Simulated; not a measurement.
# Ag2O2Ni, r2SCAN: a self-consistent calculation at fixed positions

Program: an electronic-structure code (development build), plane waves with its own PAW datasets. The cell is strained, with displaced atoms. It was generated, and needn't be a real material.

## Input

Lengths are in Å, energies in eV and positions fractional. Keys for the starting density, mixing and convergence are left out.

```yaml
crystal:
  lattice:
    - [2.958831, -0.006253, -0.019978]
    - [-1.484831, 2.573827, -0.012674]
    - [-1.536261, 0.787929, 8.10524]
  atoms:
    - { symbol: Ag, position: [0.178199, 0.692463, 0.625899] }
    - { symbol: Ag, position: [0.742779, 0.162575, 0.34792] }
    - { symbol: O, position: [0.395204, 0.603657, 0.117002] }
    - { symbol: O, position: [0.565091, 0.418169, 0.90217] }
    - { symbol: Ni, position: [0.977131, 0.931334, 0.981325] }
kpoints:
  mp_grid: { grid: [7, 7, 3], shift: [0.5, 0.5, 0.0] }
magnetization:
  spin_polarized: true
scf:
  occupations: { method: fermi_dirac }
hamiltonian:
  pseudopotentials: { kind: paw }
  xc: r2scan
basis:
  ecutwfc: 500
```

## Result

- Free energy: -22185.8819 eV per cell, -4437.1764 eV per atom (its zero depends on the PAW datasets)
- Energy extrapolated to zero smearing: -22185.8479 eV per cell
- Valence electrons: 68
- k-points at the start of the run: 74
- Spin: collinear
- Total spin moment of the cell: about 0.9 μB

Electrons near each atom are the smooth valence density's integral over a sphere (radii in Å: Ag 1.40, O 0.95, Ni 1.38). The spheres may overlap, only waves up to 11 Å⁻¹ are summed, and the values aren't ionic charges. The spin moments are the program's own, from other spheres that don't overlap.

| Atom | Electrons | Spin moment, μB |
|---|---|---|
| Ag 1 | 18.02 | 0.00 |
| Ag 2 | 18.01 | 0.00 |
| O 3 | 5.61 | 0.11 |
| O 4 | 5.95 | 0.02 |
| Ni 5 | 19.41 | 0.69 |

Long-wave Fourier components of the smooth valence density, as the integral over the cell of the density times exp(-iG·r), in electrons:

| h k l | d, Å | Re | Im |
|---|---|---|---|
| 0 0 1 | 8.101 | 3.19 | -0.44 |
| 0 0 2 | 4.051 | 11.8 | 2.36 |
| 0 0 3 | 2.700 | 27.8 | 9.94 |
| 0 1 0 | 2.561 | 6.54 | 6.54 |
| 1 -1 -1 | 2.556 | 18.0 | -7.80 |
| 1 0 0 | 2.540 | 9.83 | 2.06 |
| 1 0 -1 | 2.515 | -9.37 | -3.32 |
| 1 -1 0 | 2.512 | -5.35 | 1.46 |
| 0 1 1 | 2.506 | -7.30 | -2.54 |
| 0 1 -1 | 2.382 | 17.4 | 9.07 |
| 1 -1 -2 | 2.369 | 13.4 | -11.1 |
| 1 0 1 | 2.341 | 16.1 | 6.64 |
| 1 0 -2 | 2.284 | 32.0 | 1.06 |
| 1 -1 1 | 2.269 | 33.9 | -3.17 |

This state isn't known to be the ground state.
